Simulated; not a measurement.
# O2NaTl, r2SCAN with spin-orbit coupling: a self-consistent calculation at fixed positions

Program: an electronic-structure code (development build), plane waves with its own PAW datasets. The cell matches entry 1538285 of the Crystallography Open Database, at 1.028 times its volume per atom.

## Input

Lengths are in Å, energies in eV and positions fractional. Keys for the starting density, mixing and convergence are left out.

```yaml
crystal:
  lattice:
    - [1.690732, 2.928428, 0.0]
    - [-1.690732, 2.928428, 0.0]
    - [0.0, -1.952285, 5.551656]
  atoms:
    - { symbol: O, position: [0.25, 0.25, 0.75] }
    - { symbol: O, position: [0.75, 0.75, 0.25] }
    - { symbol: Na, position: [0.5, 0.5, 0.5] }
    - { symbol: Tl, position: [0.0, 0.0, 0.0] }
kpoints:
  mp_grid: { grid: [6, 6, 3], shift: [0.5, 0.5, 0.5] }
magnetization:
  noncollinear: true
  spin_orbit: true
scf:
  occupations: { method: fermi_dirac }
hamiltonian:
  pseudopotentials: { kind: paw_fr }
  xc: r2scan
basis:
  ecutwfc: 500
```

## Result

- Free energy: -14050.6504 eV per cell, -3512.6626 eV per atom (its zero depends on the PAW datasets)
- Energy extrapolated to zero smearing: -14050.6503 eV per cell
- Valence electrons: 34
- k-points at the start of the run: 33
- Spin: spinor wavefunctions, with every site's spin moment under 0.01 μB

Electrons near each atom are the smooth valence density's integral over a sphere (radii in Å: O 0.95, Na 1.40, Tl 1.40). The spheres may overlap, only waves up to 11 Å⁻¹ are summed, and the values aren't ionic charges.

| Atom | Electrons |
|---|---|
| O 1 | 5.55 |
| O 2 | 5.55 |
| Na 3 | 8.44 |
| Tl 4 | 11.15 |

Long-wave Fourier components of the smooth valence density, as its integral over the cell times exp(-iG·r), in electrons:

| h k l | d, Å | Re | Im |
|---|---|---|---|
| 0 0 1 | 5.552 | 2.39 | 0.00 |
| 0 1 0 | 2.884 | 0.04 | 0.00 |
| 1 0 0 | 2.884 | 0.04 | 0.00 |
| 1 1 -1 | 2.884 | 0.04 | 0.00 |
| 0 0 2 | 2.776 | 4.28 | 0.00 |
| 0 1 -1 | 2.763 | 4.25 | 0.00 |
| 1 0 -1 | 2.763 | 4.25 | 0.00 |
| 1 1 0 | 2.763 | 4.25 | 0.00 |
| 0 1 1 | 2.395 | 18.7 | 0.00 |
| 1 0 1 | 2.395 | 18.7 | 0.00 |
| 1 1 -2 | 2.395 | 18.7 | 0.00 |
| 0 1 -2 | 2.199 | -1.09 | 0.00 |
| 1 0 -2 | 2.199 | -1.09 | 0.00 |
| 1 1 1 | 2.199 | -1.09 | 0.00 |

This state isn't known to be the ground state.
